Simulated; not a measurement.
# Te2U2, PBE: a self-consistent calculation at fixed positions

Program: an electronic-structure code (development build), plane waves with its own PAW datasets. The cell matches entry 4031698 of the Crystallography Open Database, at 1.038 times its volume per atom.

## Input

Lengths are in Å, energies in eV and positions fractional. Keys for the starting density, mixing and convergence are left out.

```yaml
crystal:
  lattice:
    - [3.12324886, 3.12324886, 6.24649772]
    - [-3.12324886, 3.12324886, 0.0]
    - [3.12324886, 3.12324886, 0.0]
  atoms:
    - { symbol: Te, position: [0.0, 0.0, 0.0], spin: 0.0 }
    - { symbol: Te, position: [0.5, 0.5, 0.0], spin: 0.0 }
    - { symbol: U, position: [0.0, 0.5, 0.5], spin: 2.0 }
    - { symbol: U, position: [0.5, 0.0, 0.5], spin: 2.0 }
kpoints:
  mp_grid: { grid: [3, 4, 5], shift: [0.0, 0.0, 0.5] }
magnetization:
  spin_polarized: true
scf:
  occupations: { method: methfessel_paxton, width: 0.1684 }
hamiltonian:
  pseudopotentials: { kind: paw }
  xc: pbe
basis:
  ecutwfc: 420
```

## Result

- Free energy: -42142.6068 eV per cell, -10535.6517 eV per atom (its zero depends on the PAW datasets)
- Energy extrapolated to zero smearing: -42142.6108 eV per cell
- Valence electrons: 60
- k-points at the start of the run: 31 (the crystal's symmetry wasn't imposed)
- Spin: collinear
- Total spin moment of the cell: about 6.3 μB

Electrons near each atom are the smooth valence density's integral over a sphere (radii in Å: Te 1.40, U 1.40). The spheres may overlap, only waves up to 11 Å⁻¹ are summed, and the values aren't ionic charges. The spin moments are the program's own, from other spheres that don't overlap.

| Atom | Electrons | Spin moment, μB |
|---|---|---|
| Te 1 | 14.31 | -0.04 |
| Te 2 | 14.31 | -0.04 |
| U 3 | 10.92 | 2.65 |
| U 4 | 10.92 | 2.64 |

Long-wave Fourier components of the smooth valence density, as the integral over the cell of the density times exp(-iG·r), in electrons:

| h k l | d, Å | Re | Im |
|---|---|---|---|
| 0 0 1 | 3.606 | 7.41 | 0.00 |
| 1 1 0 | 3.606 | 7.42 | 0.00 |
| 1 -1 0 | 3.606 | 7.42 | 0.00 |
| 2 0 1 | 3.606 | 7.42 | 0.00 |
| 1 1 1 | 3.123 | 31.1 | 0.00 |
| 1 -1 1 | 3.123 | 31.1 | 0.00 |
| 2 0 0 | 3.123 | 31.2 | 0.00 |
| 3 1 1 | 2.208 | 19.5 | 0.00 |
| 3 -1 1 | 2.208 | 19.5 | 0.00 |
| 0 2 0 | 2.208 | 19.5 | 0.00 |
| 1 1 -1 | 2.208 | 19.5 | 0.00 |
| 1 -1 -1 | 2.208 | 19.5 | 0.00 |
| 2 0 2 | 2.208 | 19.5 | 0.00 |
| 1 2 1 | 1.975 | -0.03 | 0.00 |

This state isn't known to be the ground state. An open f shell has many self-consistent states, and a run often ends in a higher one.
